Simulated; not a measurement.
# C5Cl8, a composed functional: a self-consistent calculation at fixed positions

Program: an electronic-structure code (development build), plane waves with its own PAW datasets. The cell is a crystal's, with a point defect. It was generated, and needn't be a real material.

## Input

Lengths are in Å, energies in eV and positions fractional. Keys for the starting density, mixing and convergence are left out.

```yaml
crystal:
  lattice:
    - [-4.028628, 4.004601, 3.977106]
    - [3.920836, -4.011528, 3.876241]
    - [4.076428, 4.059327, -3.984033]
  atoms:
    - { symbol: C, position: [0.248305, 0.626859, 0.367772] }
    - { symbol: C, position: [0.394413, 0.267561, 0.623728] }
    - { symbol: C, position: [0.761675, 0.867974, 0.115223] }
    - { symbol: C, position: [0.118057, 0.751392, 0.894757] }
    - { symbol: C, position: [0.631435, 0.382085, 0.256327] }
    - { symbol: Cl, position: [0.166299, 0.181355, 0.169729] }
    - { symbol: Cl, position: [0.861466, 0.510232, 0.014735] }
    - { symbol: Cl, position: [0.50679, 0.0417, 0.358389] }
    - { symbol: Cl, position: [0.99957, 0.82382, 0.500272] }
    - { symbol: Cl, position: [0.335988, 0.501931, 0.015089] }
    - { symbol: Cl, position: [0.665986, 0.6496, 0.667072] }
    - { symbol: Cl, position: [0.005264, 0.322479, 0.51355] }
    - { symbol: Cl, position: [0.497899, 0.991978, 0.840759] }
kpoints:
  mp_grid: { grid: [3, 3, 3], shift: [0.5, 0.5, 0.0] }
magnetization:
  spin_polarized: false
scf:
  occupations: { method: fermi_dirac }
  lower_state_search: "off"
hamiltonian:
  pseudopotentials: { kind: paw }
  xc: { exchange: { pbe: 0.23, rpbe: 0.77 }, correlation: pbe }
total_charge: 2
basis:
  ecutwfc: 420
```

## Result

- Free energy: -9894.3577 eV per cell, -761.1044 eV per atom (its zero depends on the PAW datasets)
- Energy extrapolated to zero smearing: -9894.3356 eV per cell
- Valence electrons: 74
- k-points at the start of the run: 14
- Spin: not polarised

Electrons near each atom are the smooth valence density's integral over a sphere (radii in Å: C 1.06, Cl 1.28). The spheres may overlap, only waves up to 11 Å⁻¹ are summed, and the values aren't ionic charges.

| Atom | Electrons |
|---|---|
| C 1 | 2.69 |
| C 2 | 2.71 |
| C 3 | 2.69 |
| C 4 | 2.69 |
| C 5 | 2.70 |
| Cl 6 | 5.89 |
| Cl 7 | 5.89 |
| Cl 8 | 5.89 |
| Cl 9 | 5.89 |
| Cl 10 | 5.88 |
| Cl 11 | 5.89 |
| Cl 12 | 5.88 |
| Cl 13 | 5.88 |

Long-wave Fourier components of the smooth valence density, as its integral over the cell times exp(-iG·r), in electrons:

| h k l | d, Å | Re | Im |
|---|---|---|---|
| 0 0 1 | 5.711 | -0.29 | -3.66 |
| 1 0 -1 | 5.679 | 0.08 | 2.01 |
| 1 -1 0 | 5.644 | 0.07 | -4.21 |
| 0 1 -1 | 5.629 | 2.56 | 3.03 |
| 1 0 0 | 5.621 | -1.27 | -2.32 |
| 0 1 0 | 5.527 | -3.74 | 1.10 |
| 1 -1 1 | 4.032 | 1.59 | 0.92 |
| 1 -1 -1 | 3.997 | -1.97 | 1.66 |
| 1 1 -1 | 3.926 | -2.77 | 2.25 |
| 1 0 -2 | 3.303 | 8.18 | 3.03 |
| 0 1 -2 | 3.302 | -3.56 | -3.83 |
| 2 -1 -1 | 3.275 | 4.15 | -2.90 |
| 2 -1 0 | 3.273 | 8.70 | -1.05 |
| 1 0 1 | 3.268 | -4.67 | -2.96 |

This state isn't known to be the ground state.
